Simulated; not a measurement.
# In2Ti6, a composed functional: a self-consistent calculation at fixed positions

Program: an electronic-structure code (development build), plane waves with its own PAW datasets. The cell is a known structure type with other elements put in, then strained and with its atoms displaced. It was generated, and needn't be a real material.

## Input

Lengths are in Å, energies in eV and positions fractional. Keys for the starting density, mixing and convergence are left out.

```yaml
crystal:
  lattice:
    - [6.005671, -0.032153, -0.007029]
    - [-3.030681, 5.017443, -0.06172]
    - [-0.00544, -0.058299, 4.638884]
  atoms:
    - { symbol: In, position: [0.360918, 0.721938, 0.235319] }
    - { symbol: In, position: [0.718053, 0.35631, 0.802148] }
    - { symbol: Ti, position: [0.834478, 0.652225, 0.300338] }
    - { symbol: Ti, position: [0.132967, 0.847764, 0.779851] }
    - { symbol: Ti, position: [0.362666, 0.192743, 0.234473] }
    - { symbol: Ti, position: [0.166146, 0.374638, 0.7667] }
    - { symbol: Ti, position: [0.801497, 0.18306, 0.24257] }
    - { symbol: Ti, position: [0.618901, 0.839939, 0.753211] }
kpoints:
  mp_grid: { grid: [4, 4, 4], shift: [0.5, 0.0, 0.0] }
magnetization:
  spin_polarized: false
scf:
  occupations: { method: cold, width: 0.1796 }
  lower_state_search: "off"
hamiltonian:
  pseudopotentials: { kind: paw }
  xc: { exchange: { rpw86: 0.73, rpbe: 0.27 }, correlation: pbe }
basis:
  ecutwfc: 420
```

## Result

- Free energy: -26365.4612 eV per cell, -3295.6826 eV per atom (its zero depends on the PAW datasets)
- Energy extrapolated to zero smearing: -26365.4755 eV per cell
- Valence electrons: 98
- k-points at the start of the run: 32
- Spin: not polarised

Electrons near each atom are the smooth valence density's integral over a sphere (radii in Å: In 1.40, Ti 1.40). The spheres may overlap, only waves up to 11 Å⁻¹ are summed, and the values aren't ionic charges.

| Atom | Electrons |
|---|---|
| In 1 | 11.93 |
| In 2 | 12.03 |
| Ti 3 | 11.01 |
| Ti 4 | 11.01 |
| Ti 5 | 10.98 |
| Ti 6 | 10.95 |
| Ti 7 | 11.16 |
| Ti 8 | 11.02 |

Long-wave Fourier components of the smooth valence density, as its integral over the cell times exp(-iG·r), in electrons:

| h k l | d, Å | Re | Im |
|---|---|---|---|
| 1 -1 0 | 5.173 | -9.90 | -1.33 |
| 1 0 0 | 5.124 | -2.78 | 3.52 |
| 0 1 0 | 5.000 | -2.47 | 1.31 |
| 0 0 1 | 4.638 | 5.61 | -0.21 |
| 1 -1 1 | 3.472 | -7.35 | 0.85 |
| 1 0 -1 | 3.465 | -2.66 | -8.23 |
| 0 1 -1 | 3.445 | 2.16 | -1.82 |
| 1 -1 -1 | 3.434 | 0.73 | -1.06 |
| 1 0 1 | 3.412 | -0.15 | 3.94 |
| 0 1 1 | 3.358 | -1.29 | -5.67 |
| 2 -1 0 | 3.003 | 2.94 | -12.5 |
| 1 -2 0 | 2.928 | 1.30 | -0.61 |
| 1 1 0 | 2.901 | -0.23 | -3.57 |
| 2 -2 0 | 2.587 | -26.7 | -8.41 |

This state isn't known to be the ground state.
